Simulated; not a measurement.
# Y3Cs3S6, a composed functional: a self-consistent calculation at fixed positions

Program: an electronic-structure code (development build), plane waves with its own PAW datasets. The cell is a slab in vacuum. It was generated, and needn't be a real material.

## Input

Lengths are in Å, energies in eV and positions fractional. Keys for the starting density, mixing and convergence are left out.

```yaml
crystal:
  lattice:
    - [4.077702, 0.0, 0.0]
    - [-2.358166, -7.447716, 0.0]
    - [0.0, 0.0, 21.049997]
  atoms:
    - { symbol: "Y", position: [0.364112, 0.511484, 0.058768] }
    - { symbol: "Y", position: [0.831998, 0.572083, 0.23917] }
    - { symbol: "Y", position: [0.404954, 0.660823, 0.400258] }
    - { symbol: Cs, position: [0.606325, 0.056896, 0.152552] }
    - { symbol: Cs, position: [0.117053, 0.114624, 0.30848] }
    - { symbol: Cs, position: [0.598149, 0.1514, 0.485348] }
    - { symbol: S, position: [0.895566, 0.717957, 0.095822] }
    - { symbol: S, position: [0.480218, 0.826119, 0.288367] }
    - { symbol: S, position: [0.02934, 0.853494, 0.438353] }
    - { symbol: S, position: [0.756563, 0.339576, 0.023712] }
    - { symbol: S, position: [0.269775, 0.399033, 0.18469] }
    - { symbol: S, position: [0.787386, 0.447759, 0.357184] }
kpoints:
  mp_grid: { grid: [5, 3, 1], shift: [0.5, 0.0, 0.0] }
magnetization:
  spin_polarized: false
scf:
  occupations: { method: fermi_dirac }
  lower_state_search: "off"
hamiltonian:
  pseudopotentials: { kind: paw }
  xc:
    exchange: { pbe: { weight: 1.0, kappa: 0.788, mu: 0.1316 } }
    correlation: lda
basis:
  ecutwfc: 420
```

## Result

- Free energy: -33873.2209 eV per cell, -2822.7684 eV per atom (its zero depends on the PAW datasets)
- Energy extrapolated to zero smearing: -33873.1668 eV per cell
- Valence electrons: 96
- k-points at the start of the run: 8
- Spin: not polarised

Electrons near each atom are the smooth valence density's integral over a sphere (radii in Å: Y 1.40, Cs 1.40, S 1.32). The spheres may overlap, only waves up to 11 Å⁻¹ are summed, and the values aren't ionic charges.

| Atom | Electrons |
|---|---|
| Y 1 | 9.05 |
| Y 2 | 8.81 |
| Y 3 | 8.92 |
| Cs 4 | 6.73 |
| Cs 5 | 6.79 |
| Cs 6 | 6.73 |
| S 7 | 5.41 |
| S 8 | 5.44 |
| S 9 | 5.46 |
| S 10 | 5.41 |
| S 11 | 5.47 |
| S 12 | 5.46 |

Long-wave Fourier components of the smooth valence density, as its integral over the cell times exp(-iG·r), in electrons:

| h k l | d, Å | Re | Im |
|---|---|---|---|
| 0 0 1 | 21.050 | -2.04 | -59.4 |
| 0 0 2 | 10.525 | 1.25 | 1.89 |
| 0 1 0 | 7.448 | -13.8 | 4.35 |
| 0 1 1 | 7.021 | -7.04 | 3.80 |
| 0 1 -1 | 7.021 | -19.3 | -13.9 |
| 0 0 3 | 7.017 | 2.54 | -17.6 |
| 0 1 2 | 6.080 | -7.37 | 0.82 |
| 0 1 -2 | 6.080 | 5.35 | -7.40 |
| 0 0 4 | 5.263 | 2.09 | -3.48 |
| 0 1 3 | 5.107 | -3.34 | 7.93 |
| 0 1 -3 | 5.107 | -17.2 | -3.04 |
| 0 1 4 | 4.298 | -2.60 | -2.56 |
| 0 1 -4 | 4.298 | 1.79 | -11.9 |
| 0 0 5 | 4.210 | -0.32 | -12.2 |

This state isn't known to be the ground state.
